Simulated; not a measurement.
# Zr2S2Ge2, r2SCAN: a self-consistent calculation at fixed positions

Program: an electronic-structure code (development build), plane waves with its own PAW datasets. The cell is a known structure type with other elements put in, then strained and with its atoms displaced. It was generated, and needn't be a real material.

## Input

Lengths are in Å, energies in eV and positions fractional. Keys for the starting density, mixing and convergence are left out.

```yaml
crystal:
  lattice:
    - [3.544006, 0.037535, -0.02004]
    - [0.037535, 3.603372, 0.050171]
    - [-0.044726, 0.111971, 7.806252]
  atoms:
    - { symbol: Zr, position: [0.00678, 0.517743, 0.266283] }
    - { symbol: Zr, position: [0.499962, 0.992497, 0.742613] }
    - { symbol: S, position: [0.014957, 0.508187, 0.621534] }
    - { symbol: S, position: [0.514879, 0.004693, 0.379317] }
    - { symbol: Ge, position: [0.000771, 0.998212, 0.001597] }
    - { symbol: Ge, position: [0.483974, 0.494519, 0.001091] }
kpoints:
  mp_grid: { grid: [5, 5, 3], shift: [0.5, 0.5, 0.0] }
magnetization:
  spin_polarized: false
scf:
  occupations: { method: fermi_dirac }
  lower_state_search: "off"
hamiltonian:
  pseudopotentials: { kind: paw }
  xc: r2scan
basis:
  ecutwfc: 500
```

## Result

- Free energy: -18814.6733 eV per cell, -3135.7789 eV per atom (its zero depends on the PAW datasets)
- Energy extrapolated to zero smearing: -18814.6451 eV per cell
- Valence electrons: 64
- k-points at the start of the run: 38
- Spin: not polarised

Electrons near each atom are the smooth valence density's integral over a sphere (radii in Å: Zr 1.40, S 1.32, Ge 1.40). The spheres may overlap, only waves up to 11 Å⁻¹ are summed, and the values aren't ionic charges.

| Atom | Electrons |
|---|---|
| Zr 1 | 10.14 |
| Zr 2 | 10.17 |
| S 3 | 5.49 |
| S 4 | 5.50 |
| Ge 5 | 13.53 |
| Ge 6 | 13.53 |

Long-wave Fourier components of the smooth valence density, as its integral over the cell times exp(-iG·r), in electrons:

| h k l | d, Å | Re | Im |
|---|---|---|---|
| 0 0 1 | 7.803 | 17.0 | -0.15 |
| 0 0 2 | 3.902 | 7.38 | 0.47 |
| 0 1 0 | 3.602 | 0.05 | 0.98 |
| 1 0 0 | 3.543 | 0.04 | -1.43 |
| 0 1 1 | 3.306 | 0.60 | 8.41 |
| 1 0 -1 | 3.241 | -0.42 | 7.70 |
| 0 1 -1 | 3.235 | 0.11 | -8.95 |
| 1 0 1 | 3.212 | -0.18 | -9.70 |
| 0 1 2 | 2.685 | 0.01 | 1.83 |
| 1 0 -2 | 2.639 | 0.49 | 2.06 |
| 0 1 -2 | 2.610 | -0.16 | -3.60 |
| 1 0 2 | 2.608 | -0.27 | -3.42 |
| 0 0 3 | 2.601 | 22.2 | -0.63 |
| 1 1 0 | 2.553 | 4.24 | 2.27 |

This state isn't known to be the ground state.
